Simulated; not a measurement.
# OsGe, r2SCAN: a self-consistent calculation at fixed positions

Program: an electronic-structure code (development build), plane waves with its own PAW datasets. The system is an isolated atom, molecule or cluster in a periodic box.

## Input

Lengths are in Å, energies in eV and positions fractional. Keys for the starting density, mixing and convergence are left out.

```yaml
crystal:
  lattice:
    - [12.697445, 0.0, 0.0]
    - [0.0, 11.264917, 0.0]
    - [0.0, 0.0, 11.360997]
  atoms:
    - { symbol: Os, position: [0.336988, 0.918062, 0.614886] }
    - { symbol: Ge, position: [0.142008, 0.758713, 0.624633] }
kpoints:
  mp_grid: { grid: [1, 1, 1], shift: [0.0, 0.0, 0.0] }
magnetization:
  spin_polarized: false
scf:
  occupations: { method: gaussian, width: 0.0662 }
  lower_state_search: "off"
hamiltonian:
  pseudopotentials: { kind: paw }
  xc: r2scan
basis:
  ecutwfc: 500
```

## Result

- Free energy: -15688.1493 eV per cell, -7844.0746 eV per atom (its zero depends on the PAW datasets)
- Energy extrapolated to zero smearing: -15688.1488 eV per cell
- Valence electrons: 30
- k-points at the start of the run: 1
- Spin: not polarised

Electrons near each atom are the smooth valence density's integral over a sphere (radii in Å: Os 1.40, Ge 1.40). The spheres may overlap, only waves up to 11 Å⁻¹ are summed, and the values aren't ionic charges.

| Atom | Electrons |
|---|---|
| Os 1 | 14.14 |
| Ge 2 | 12.26 |

Long-wave Fourier components of the smooth valence density, as its integral over the cell times exp(-iG·r), in electrons:

| h k l | d, Å | Re | Im |
|---|---|---|---|
| 1 0 0 | 12.697 | 0.39 | -23.8 |
| 0 0 1 | 11.361 | -21.0 | 19.6 |
| 0 1 0 | 11.265 | 14.1 | 21.0 |
| 1 0 1 | 8.467 | 15.5 | 17.4 |
| 1 0 -1 | 8.467 | -15.6 | 16.1 |
| 1 1 0 | 8.427 | 10.3 | -7.37 |
| 1 -1 0 | 8.427 | -22.6 | -15.9 |
| 0 1 1 | 7.999 | -24.0 | -5.69 |
| 0 1 -1 | 7.999 | 3.85 | -23.6 |
| 1 1 1 | 6.768 | -2.81 | 12.5 |
| 1 1 -1 | 6.768 | -11.3 | -1.55 |
| 1 -1 1 | 6.768 | 26.5 | -3.60 |
| 1 -1 -1 | 6.768 | 5.38 | 26.0 |
| 2 0 0 | 6.349 | -9.27 | 0.19 |

This state isn't known to be the ground state.
